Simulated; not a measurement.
# Cl2, PBE: a self-consistent calculation at fixed positions

Program: an electronic-structure code (development build), plane waves with its own PAW datasets. The system is an isolated atom, molecule or cluster in a periodic box.

## Input

Lengths are in Å, energies in eV and positions fractional. Keys for the starting density, mixing and convergence are left out.

```yaml
crystal:
  lattice:
    - [10.384024, 0.0, 0.0]
    - [0.0, 12.194121, 0.0]
    - [0.0, 0.0, 12.614317]
  atoms:
    - { symbol: Cl, position: [0.871219, 0.951933, 0.42486] }
    - { symbol: Cl, position: [0.952982, 0.060218, 0.606768] }
kpoints:
  mp_grid: { grid: [1, 1, 1], shift: [0.0, 0.0, 0.0] }
magnetization:
  spin_polarized: false
scf:
  occupations: { method: fermi_dirac, width: 0.0928 }
  lower_state_search: "off"
hamiltonian:
  pseudopotentials: { kind: paw }
  xc: pbe
basis:
  ecutwfc: 420
```

## Result

- Free energy: -2157.0191 eV per cell, -1078.5096 eV per atom (its zero depends on the PAW datasets)
- Energy extrapolated to zero smearing: -2156.9379 eV per cell
- Valence electrons: 14
- k-points at the start of the run: 1
- Spin: not polarised

Electrons near each atom are the smooth valence density's integral over a sphere (radii in Å: Cl 1.28). The spheres may overlap, only waves up to 11 Å⁻¹ are summed, and the values aren't ionic charges.

| Atom | Electrons |
|---|---|
| Cl 1 | 5.82 |
| Cl 2 | 5.82 |

Long-wave Fourier components of the smooth valence density, as its integral over the cell times exp(-iG·r), in electrons:

| h k l | d, Å | Re | Im |
|---|---|---|---|
| 0 0 1 | 12.614 | -11.3 | 1.12 |
| 0 1 0 | 12.194 | 12.6 | -0.48 |
| 1 0 0 | 10.384 | 10.8 | 6.66 |
| 0 1 1 | 8.767 | -7.86 | 1.09 |
| 0 1 -1 | 8.767 | -12.4 | -0.76 |
| 1 0 1 | 8.017 | -7.72 | -3.76 |
| 1 0 -1 | 8.017 | -9.50 | -7.25 |
| 1 1 0 | 7.906 | 9.05 | 5.12 |
| 1 -1 0 | 7.906 | 10.3 | 6.94 |
| 1 1 1 | 6.699 | -4.41 | -1.94 |
| 1 1 -1 | 6.699 | -9.78 | -6.89 |
| 1 -1 1 | 6.699 | -9.36 | -5.00 |
| 1 -1 -1 | 6.699 | -7.37 | -6.08 |
| 0 0 2 | 6.307 | 4.90 | -0.99 |

This state isn't known to be the ground state.
